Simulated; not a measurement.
# O2Cr4, PBE: a self-consistent calculation at fixed positions

Program: an electronic-structure code (development build), plane waves with its own PAW datasets. The cell is a known structure type with other elements put in, at an estimated volume. It was generated, and needn't be a real material.

## Input

Lengths are in Å, energies in eV and positions fractional. Keys for the starting density, mixing and convergence are left out.

```yaml
crystal:
  lattice:
    - [0.0, 4.025094, 4.025094]
    - [4.025094, 0.0, 4.025094]
    - [4.025094, 4.025094, 0.0]
  atoms:
    - { symbol: O, position: [0.0, 0.0, 0.0] }
    - { symbol: O, position: [0.25, 0.25, 0.25] }
    - { symbol: Cr, position: [0.625, 0.625, 0.625] }
    - { symbol: Cr, position: [0.125, 0.625, 0.625] }
    - { symbol: Cr, position: [0.625, 0.625, 0.125] }
    - { symbol: Cr, position: [0.625, 0.125, 0.625] }
kpoints:
  mp_grid: { grid: [4, 4, 4], shift: [0.0, 0.0, 0.0] }
magnetization:
  spin_polarized: false
scf:
  occupations: { method: fermi_dirac }
  lower_state_search: "off"
hamiltonian:
  pseudopotentials: { kind: paw }
  xc: pbe
basis:
  ecutwfc: 420
```

## Result

- Free energy: -14625.8880 eV per cell, -2437.6480 eV per atom (its zero depends on the PAW datasets)
- Energy extrapolated to zero smearing: -14625.5816 eV per cell
- Valence electrons: 68
- k-points at the start of the run: 8
- Spin: not polarised

Electrons near each atom are the smooth valence density's integral over a sphere (radii in Å: O 0.95, Cr 1.40). The spheres may overlap, only waves up to 11 Å⁻¹ are summed, and the values aren't ionic charges.

| Atom | Electrons |
|---|---|
| O 1 | 5.19 |
| O 2 | 5.19 |
| Cr 3 | 12.73 |
| Cr 4 | 12.73 |
| Cr 5 | 12.73 |
| Cr 6 | 12.73 |

Long-wave Fourier components of the smooth valence density, as its integral over the cell times exp(-iG·r), in electrons:

| h k l | d, Å | Re | Im |
|---|---|---|---|
| 0 0 1 | 4.648 | -10.9 | 10.9 |
| 0 1 0 | 4.648 | -10.9 | 10.9 |
| 1 0 0 | 4.648 | -10.9 | 10.9 |
| 1 1 1 | 4.648 | -10.9 | -10.9 |
| 1 2 1 | 2.846 | 8.83 | 0.00 |
| 2 1 1 | 2.846 | 8.83 | 0.00 |
| 0 1 -1 | 2.846 | 8.83 | 0.00 |
| 1 0 -1 | 2.846 | 8.83 | 0.00 |
| 1 1 2 | 2.846 | 8.83 | 0.00 |
| 1 -1 0 | 2.846 | 8.83 | 0.00 |
| 0 1 2 | 2.427 | 14.7 | 14.7 |
| 0 2 1 | 2.427 | 14.7 | 14.7 |
| 1 0 2 | 2.427 | 14.7 | 14.7 |
| 1 1 -1 | 2.427 | 14.7 | -14.7 |

This state isn't known to be the ground state.
